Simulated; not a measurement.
# RbScS2, a composed functional: a self-consistent calculation at fixed positions

Program: an electronic-structure code (development build), plane waves with its own PAW datasets. The cell is a slab in vacuum. It was generated, and needn't be a real material.

## Input

Lengths are in Å, energies in eV and positions fractional. Keys for the starting density, mixing and convergence are left out.

```yaml
crystal:
  lattice:
    - [3.803901, 0.0, 0.0]
    - [-1.81988, -7.749107, 0.0]
    - [0.0, 0.0, 19.63853625]
  atoms:
    - { symbol: Rb, position: [0.048958, 0.98546, 0.43282248] }
    - { symbol: Sc, position: [0.763123, 0.451519, 0.52185054] }
    - { symbol: S, position: [0.386853, 0.667277, 0.47235119] }
    - { symbol: S, position: [0.138042, 0.2429, 0.56717752] }
kpoints:
  mp_grid: { grid: [5, 3, 1], shift: [0.5, 0.0, 0.0] }
magnetization:
  spin_polarized: false
scf:
  occupations: { method: fermi_dirac }
  lower_state_search: "off"
hamiltonian:
  pseudopotentials: { kind: paw }
  xc: { exchange: r2scan, correlation: pbe }
efield:
  axis: 3
  dipole_correction: true
basis:
  ecutwfc: 500
```

## Result

- Free energy: -7234.7616 eV per cell, -1808.6904 eV per atom (its zero depends on the PAW datasets)
- Energy extrapolated to zero smearing: -7234.7616 eV per cell
- Valence electrons: 32
- k-points at the start of the run: 8
- Spin: not polarised

Electrons near each atom are the smooth valence density's integral over a sphere (radii in Å: Rb 1.40, Sc 1.40, S 1.32). The spheres may overlap, only waves up to 11 Å⁻¹ are summed, and the values aren't ionic charges.

| Atom | Electrons |
|---|---|
| Rb 1 | 7.48 |
| Sc 2 | 9.19 |
| S 3 | 5.30 |
| S 4 | 5.24 |

Long-wave Fourier components of the smooth valence density, as its integral over the cell times exp(-iG·r), in electrons:

| h k l | d, Å | Re | Im |
|---|---|---|---|
| 0 0 1 | 19.639 | -29.9 | -0.58 |
| 0 0 2 | 9.819 | 24.4 | 0.95 |
| 0 1 0 | 7.749 | -4.14 | -2.82 |
| 0 1 1 | 7.208 | 8.47 | -1.13 |
| 0 1 -1 | 7.208 | 0.76 | 5.96 |
| 0 0 3 | 6.546 | -17.0 | -0.94 |
| 0 1 2 | 6.083 | -12.7 | 4.96 |
| 0 1 -2 | 6.083 | 0.93 | -7.69 |
| 0 1 3 | 5.001 | 15.6 | -7.79 |
| 0 1 -3 | 5.001 | -0.85 | 7.91 |
| 0 0 4 | 4.910 | 9.57 | 0.46 |
| 0 1 4 | 4.147 | -16.8 | 9.05 |
| 0 1 -4 | 4.147 | -0.43 | -6.98 |
| 0 0 5 | 3.928 | -3.64 | 0.45 |

This state isn't known to be the ground state.
